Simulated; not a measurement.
# K2Br4Au2Li4Sb2, r2SCAN: a self-consistent calculation at fixed positions

Program: an electronic-structure code (development build), plane waves with its own PAW datasets. The cell is a stack of two films. It was generated, and needn't be a real material.

## Input

Lengths are in Å, energies in eV and positions fractional. Keys for the starting density, mixing and convergence are left out.

```yaml
crystal:
  lattice:
    - [4.851374, 0.008397, -0.000582]
    - [2.418415, -4.205159, -0.002939]
    - [-0.001987, 0.010449, 16.608669]
  atoms:
    - { symbol: K, position: [0.458869, 0.198301, 0.150122] }
    - { symbol: K, position: [0.789559, 0.546944, 0.456081] }
    - { symbol: Br, position: [0.796679, 0.54588, 0.22679] }
    - { symbol: Br, position: [0.120801, 0.868517, 0.530533] }
    - { symbol: Br, position: [0.140627, 0.875222, 0.072067] }
    - { symbol: Br, position: [0.455839, 0.19634, 0.381039] }
    - { symbol: Au, position: [0.949782, 0.783519, 0.739213] }
    - { symbol: Au, position: [0.297207, 0.095156, 0.91435] }
    - { symbol: Li, position: [0.623065, 0.447613, 0.691653] }
    - { symbol: Li, position: [0.961487, 0.780488, 0.875693] }
    - { symbol: Sb, position: [0.308022, 0.102319, 0.779467] }
    - { symbol: Sb, position: [0.61195, 0.444446, 0.961494] }
    - { symbol: Li, position: [0.270611, 0.129095, 0.646484] }
    - { symbol: Li, position: [0.617238, 0.448031, 0.824946] }
kpoints:
  mp_grid: { grid: [4, 4, 1], shift: [0.0, 0.0, 0.5] }
magnetization:
  spin_polarized: false
scf:
  occupations: { method: fermi_dirac, width: 0.0101 }
  lower_state_search: "off"
hamiltonian:
  pseudopotentials: { kind: paw }
  xc: r2scan
basis:
  ecutwfc: 500
```

## Result

- Free energy: -54409.3823 eV per cell, -3886.3844 eV per atom (its zero depends on the PAW datasets)
- Energy extrapolated to zero smearing: -54409.3804 eV per cell
- Valence electrons: 126
- k-points at the start of the run: 10
- Spin: not polarised

Electrons near each atom are the smooth valence density's integral over a sphere (radii in Å: K 1.40, Br 1.40, Au 1.40, Li 1.40, Sb 1.40). The spheres may overlap, only waves up to 11 Å⁻¹ are summed, and the values aren't ionic charges.

| Atom | Electrons |
|---|---|
| K 1 | 7.89 |
| K 2 | 7.89 |
| Br 3 | 6.04 |
| Br 4 | 6.07 |
| Br 5 | 6.05 |
| Br 6 | 6.07 |
| Au 7 | 17.91 |
| Au 8 | 18.14 |
| Li 9 | 2.55 |
| Li 10 | 2.97 |
| Sb 11 | 13.58 |
| Sb 12 | 13.12 |
| Li 13 | 2.90 |
| Li 14 | 3.05 |

Long-wave Fourier components of the smooth valence density, as its integral over the cell times exp(-iG·r), in electrons:

| h k l | d, Å | Re | Im |
|---|---|---|---|
| 0 0 1 | 16.609 | 24.4 | 33.1 |
| 0 0 2 | 8.304 | -5.69 | 19.0 |
| 0 0 3 | 5.536 | -8.68 | -10.2 |
| 1 0 0 | 4.210 | -5.58 | -10.3 |
| 0 1 0 | 4.209 | 10.8 | -5.85 |
| 1 1 0 | 4.197 | -12.9 | -5.55 |
| 0 0 4 | 4.152 | 15.2 | 24.2 |
| 0 1 -1 | 4.082 | 12.8 | -28.5 |
| 1 0 1 | 4.081 | -1.81 | -0.93 |
| 1 0 -1 | 4.080 | -26.9 | -20.4 |
| 0 1 1 | 4.079 | -1.01 | 2.71 |
| 1 1 -1 | 4.070 | 2.67 | -1.84 |
| 1 1 1 | 4.068 | 1.35 | -11.9 |
| 0 1 -2 | 3.756 | -19.7 | -8.04 |

This state isn't known to be the ground state.
